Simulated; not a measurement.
# CsH3, PBEsol: a self-consistent calculation at fixed positions

Program: an electronic-structure code (development build), plane waves with its own PAW datasets. The system is an isolated atom, molecule or cluster in a periodic box.

## Input

Lengths are in Å, energies in eV and positions fractional. Keys for the starting density, mixing and convergence are left out.

```yaml
crystal:
  lattice:
    - [11.424075, 0.0, 0.0]
    - [0.0, 14.388791, 0.0]
    - [0.0, 0.0, 14.740755]
  atoms:
    - { symbol: Cs, position: [0.482208895, 0.538103441, 0.505080578] }
    - { symbol: H, position: [0.547977814, 0.641114014, 0.649683121] }
    - { symbol: H, position: [0.463286584, 0.358885986, 0.517870389] }
    - { symbol: H, position: [0.452022186, 0.627297417, 0.350316879] }
kpoints:
  mp_grid: { grid: [1, 1, 1], shift: [0.0, 0.0, 0.0] }
magnetization:
  spin_polarized: false
scf:
  occupations: { method: gaussian, width: 0.0853 }
  lower_state_search: "off"
hamiltonian:
  pseudopotentials: { kind: paw }
  xc: pbesol
basis:
  ecutwfc: 420
```

## Result

- Free energy: -5626.6058 eV per cell, -1406.6514 eV per atom (its zero depends on the PAW datasets)
- Energy extrapolated to zero smearing: -5626.5583 eV per cell
- Valence electrons: 12
- k-points at the start of the run: 1
- Spin: not polarised

Electrons near each atom are the smooth valence density's integral over a sphere (radii in Å: Cs 1.40, H 0.66). The spheres may overlap, only waves up to 11 Å⁻¹ are summed, and the values aren't ionic charges.

| Atom | Electrons |
|---|---|
| Cs 1 | 6.67 |
| H 2 | 0.49 |
| H 3 | 0.49 |
| H 4 | 0.49 |

Long-wave Fourier components of the smooth valence density, as its integral over the cell times exp(-iG·r), in electrons:

| h k l | d, Å | Re | Im |
|---|---|---|---|
| 0 0 1 | 14.741 | -10.5 | 0.39 |
| 0 1 0 | 14.389 | -10.0 | 2.74 |
| 1 0 0 | 11.424 | -11.1 | -1.13 |
| 0 1 1 | 10.297 | 8.99 | -2.18 |
| 0 1 -1 | 10.297 | 9.00 | -1.67 |
| 1 0 1 | 9.030 | 9.25 | 0.72 |
| 1 0 -1 | 9.030 | 10.3 | 1.45 |
| 1 1 0 | 8.947 | 9.25 | -1.52 |
| 1 -1 0 | 8.947 | 9.32 | 3.50 |
| 1 1 1 | 7.648 | -7.99 | 0.66 |
| 1 1 -1 | 7.648 | -8.64 | 1.00 |
| 1 -1 1 | 7.648 | -8.05 | -2.06 |
| 1 -1 -1 | 7.648 | -8.68 | -3.37 |
| 0 0 2 | 7.370 | 7.37 | -0.69 |

This state isn't known to be the ground state.
